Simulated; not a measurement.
# AlB2Fe2, PBE: a self-consistent calculation at fixed positions

Program: an electronic-structure code (development build), plane waves with its own PAW datasets. The cell is strained, with displaced atoms. It was generated, and needn't be a real material.

## Input

Lengths are in Å, energies in eV and positions fractional. Keys for the starting density, mixing and convergence are left out.

```yaml
crystal:
  lattice:
    - [2.920004, 0.00441, 0.006787]
    - [1.451669, -5.43119, -0.00378]
    - [-0.006675, -0.003734, -2.889482]
  atoms:
    - { symbol: Al, position: [0.027623, 0.960402, 0.948524] }
    - { symbol: B, position: [0.219762, 0.589586, 0.012136] }
    - { symbol: B, position: [0.800966, 0.427182, 0.956913] }
    - { symbol: Fe, position: [0.380164, 0.281209, 0.519242] }
    - { symbol: Fe, position: [0.5706, 0.718893, 0.51329] }
kpoints:
  mp_grid: { grid: [6, 4, 6], shift: [0.0, 0.5, 0.0] }
magnetization:
  spin_polarized: false
scf:
  occupations: { method: fermi_dirac, width: 0.1333 }
  lower_state_search: "off"
hamiltonian:
  pseudopotentials: { kind: paw }
  xc: pbe
basis:
  ecutwfc: 420
```

## Result

- Free energy: -9811.0962 eV per cell, -1962.2192 eV per atom (its zero depends on the PAW datasets)
- Energy extrapolated to zero smearing: -9810.9667 eV per cell
- Valence electrons: 41
- k-points at the start of the run: 72
- Spin: not polarised

Electrons near each atom are the smooth valence density's integral over a sphere (radii in Å: Al 1.40, B 1.15, Fe 1.40). The spheres may overlap, only waves up to 11 Å⁻¹ are summed, and the values aren't ionic charges.

| Atom | Electrons |
|---|---|
| Al 1 | 2.84 |
| B 2 | 3.60 |
| B 3 | 3.41 |
| Fe 4 | 16.22 |
| Fe 5 | 16.70 |

Long-wave Fourier components of the smooth valence density, as its integral over the cell times exp(-iG·r), in electrons:

| h k l | d, Å | Re | Im |
|---|---|---|---|
| 0 1 0 | 5.433 | -7.87 | 0.71 |
| 0 0 1 | 2.889 | -19.4 | 2.79 |
| 1 0 0 | 2.822 | -17.1 | -3.02 |
| 1 1 0 | 2.818 | -7.44 | -1.41 |
| 0 2 0 | 2.717 | -18.5 | 0.06 |
| 0 1 1 | 2.554 | 2.89 | -0.39 |
| 0 1 -1 | 2.548 | 1.82 | 0.66 |
| 1 -1 0 | 2.277 | 12.1 | 2.11 |
| 1 2 0 | 2.270 | 17.2 | 3.07 |
| 1 0 -1 | 2.024 | 13.7 | 3.45 |
| 1 1 -1 | 2.021 | 6.61 | 1.80 |
| 1 0 1 | 2.014 | 14.0 | 0.67 |
| 1 1 1 | 2.014 | 6.64 | 0.33 |
| 0 2 1 | 1.982 | 15.4 | -1.70 |

This state isn't known to be the ground state.
